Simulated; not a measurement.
# Ru2Nb2, a composed functional: a self-consistent calculation at fixed positions

Program: an electronic-structure code (development build), plane waves with its own PAW datasets. The cell is a known structure type with other elements put in, at an estimated volume. It was generated, and needn't be a real material.

## Input

Lengths are in Å, energies in eV and positions fractional. Keys for the starting density, mixing and convergence are left out.

```yaml
crystal:
  lattice:
    - [4.05736877, 0.0, 0.0]
    - [0.0, 4.05736877, 0.0]
    - [0.0, 0.0, 3.88625735]
  atoms:
    - { symbol: Ru, position: [0.5, 0.5, 0.0] }
    - { symbol: Ru, position: [0.0, 0.0, 0.0] }
    - { symbol: Nb, position: [0.0, 0.5, 0.5] }
    - { symbol: Nb, position: [0.5, 0.0, 0.5] }
kpoints:
  mp_grid: { grid: [5, 5, 5], shift: [0.5, 0.5, 0.5] }
magnetization:
  spin_polarized: false
scf:
  occupations: { method: fermi_dirac }
  lower_state_search: "off"
hamiltonian:
  pseudopotentials: { kind: paw }
  xc: { exchange: { b88: 0.22, pbe: 0.78 }, correlation: pbe }
basis:
  ecutwfc: 420
```

## Result

- Free energy: -20876.1191 eV per cell, -5219.0298 eV per atom (its zero depends on the PAW datasets)
- Energy extrapolated to zero smearing: -20876.0243 eV per cell
- Valence electrons: 58
- k-points at the start of the run: 18
- Spin: not polarised

Electrons near each atom are the smooth valence density's integral over a sphere (radii in Å: Ru 1.40, Nb 1.40). The spheres may overlap, only waves up to 11 Å⁻¹ are summed, and the values aren't ionic charges.

| Atom | Electrons |
|---|---|
| Ru 1 | 15.29 |
| Ru 2 | 15.29 |
| Nb 3 | 11.51 |
| Nb 4 | 11.51 |

Long-wave Fourier components of the smooth valence density, as its integral over the cell times exp(-iG·r), in electrons:

| h k l | d, Å | Re | Im |
|---|---|---|---|
| 0 0 1 | 3.886 | 6.20 | 0.00 |
| 1 1 0 | 2.869 | 5.65 | 0.00 |
| 1 -1 0 | 2.869 | 5.65 | 0.00 |
| 1 1 1 | 2.308 | 23.8 | 0.00 |
| 1 1 -1 | 2.308 | 23.8 | 0.00 |
| 1 -1 1 | 2.308 | 23.8 | 0.00 |
| 1 -1 -1 | 2.308 | 23.8 | 0.00 |
| 0 2 0 | 2.029 | 19.3 | 0.00 |
| 2 0 0 | 2.029 | 19.3 | 0.00 |
| 0 0 2 | 1.943 | 17.8 | 0.00 |
| 0 2 1 | 1.798 | 3.54 | 0.00 |
| 0 2 -1 | 1.798 | 3.54 | 0.00 |
| 2 0 1 | 1.798 | 3.54 | 0.00 |
| 2 0 -1 | 1.798 | 3.54 | 0.00 |

This state isn't known to be the ground state.
